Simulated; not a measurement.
# Te6K2Ir, PBE: a self-consistent calculation at fixed positions

Program: an electronic-structure code (development build), plane waves with its own PAW datasets. The cell is a known structure type with other elements put in, at an estimated volume. It was generated, and needn't be a real material.

## Input

Lengths are in Å, energies in eV and positions fractional. Keys for the starting density, mixing and convergence are left out.

```yaml
crystal:
  lattice:
    - [7.051052, 0.0, 0.0]
    - [-3.525526, 6.106393, 0.0]
    - [0.0, 0.0, 5.664667]
  atoms:
    - { symbol: Te, position: [0.1626, 0.8374, 0.226] }
    - { symbol: Te, position: [0.1626, 0.3252, 0.226] }
    - { symbol: Te, position: [0.6748, 0.8374, 0.226] }
    - { symbol: Te, position: [0.8374, 0.1626, 0.774] }
    - { symbol: Te, position: [0.3252, 0.1626, 0.774] }
    - { symbol: Te, position: [0.8374, 0.6748, 0.774] }
    - { symbol: K, position: [0.3333, 0.6667, 0.7088] }
    - { symbol: K, position: [0.6667, 0.3333, 0.2912] }
    - { symbol: Ir, position: [0.0, 0.0, 0.0] }
kpoints:
  mp_grid: { grid: [3, 3, 3], shift: [0.0, 0.0, 0.0] }
magnetization:
  spin_polarized: false
scf:
  occupations: { method: fermi_dirac }
  lower_state_search: "off"
hamiltonian:
  pseudopotentials: { kind: paw }
  xc: pbe
basis:
  ecutwfc: 420
```

## Result

- Free energy: -56887.8674 eV per cell, -6320.8742 eV per atom (its zero depends on the PAW datasets)
- Energy extrapolated to zero smearing: -56887.7399 eV per cell
- Valence electrons: 131
- k-points at the start of the run: 10
- Spin: not polarised

Electrons near each atom are the smooth valence density's integral over a sphere (radii in Å: Te 1.40, K 1.40, Ir 1.40). The spheres may overlap, only waves up to 11 Å⁻¹ are summed, and the values aren't ionic charges.

| Atom | Electrons |
|---|---|
| Te 1 | 14.26 |
| Te 2 | 14.26 |
| Te 3 | 14.26 |
| Te 4 | 14.26 |
| Te 5 | 14.26 |
| Te 6 | 14.26 |
| K 7 | 7.88 |
| K 8 | 7.88 |
| Ir 9 | 17.29 |

Long-wave Fourier components of the smooth valence density, as its integral over the cell times exp(-iG·r), in electrons:

| h k l | d, Å | Re | Im |
|---|---|---|---|
| 1 0 0 | 6.106 | 23.4 | 0.00 |
| 0 1 0 | 6.106 | 23.4 | 0.00 |
| 1 -1 0 | 6.106 | 23.4 | 0.00 |
| 0 0 1 | 5.665 | 22.8 | 0.00 |
| 0 1 1 | 4.153 | 24.7 | 0.00 |
| 0 1 -1 | 4.153 | 7.97 | 0.00 |
| 1 0 1 | 4.153 | 7.97 | 0.00 |
| 1 0 -1 | 4.153 | 24.7 | 0.00 |
| 1 -1 1 | 4.153 | 24.7 | 0.00 |
| 1 -1 -1 | 4.153 | 7.97 | 0.00 |
| 1 1 0 | 3.526 | 1.58 | 0.00 |
| 1 -2 0 | 3.526 | 1.58 | 0.00 |
| 2 -1 0 | 3.526 | 1.58 | 0.00 |
| 2 0 0 | 3.053 | -23.2 | 0.00 |

This state isn't known to be the ground state.
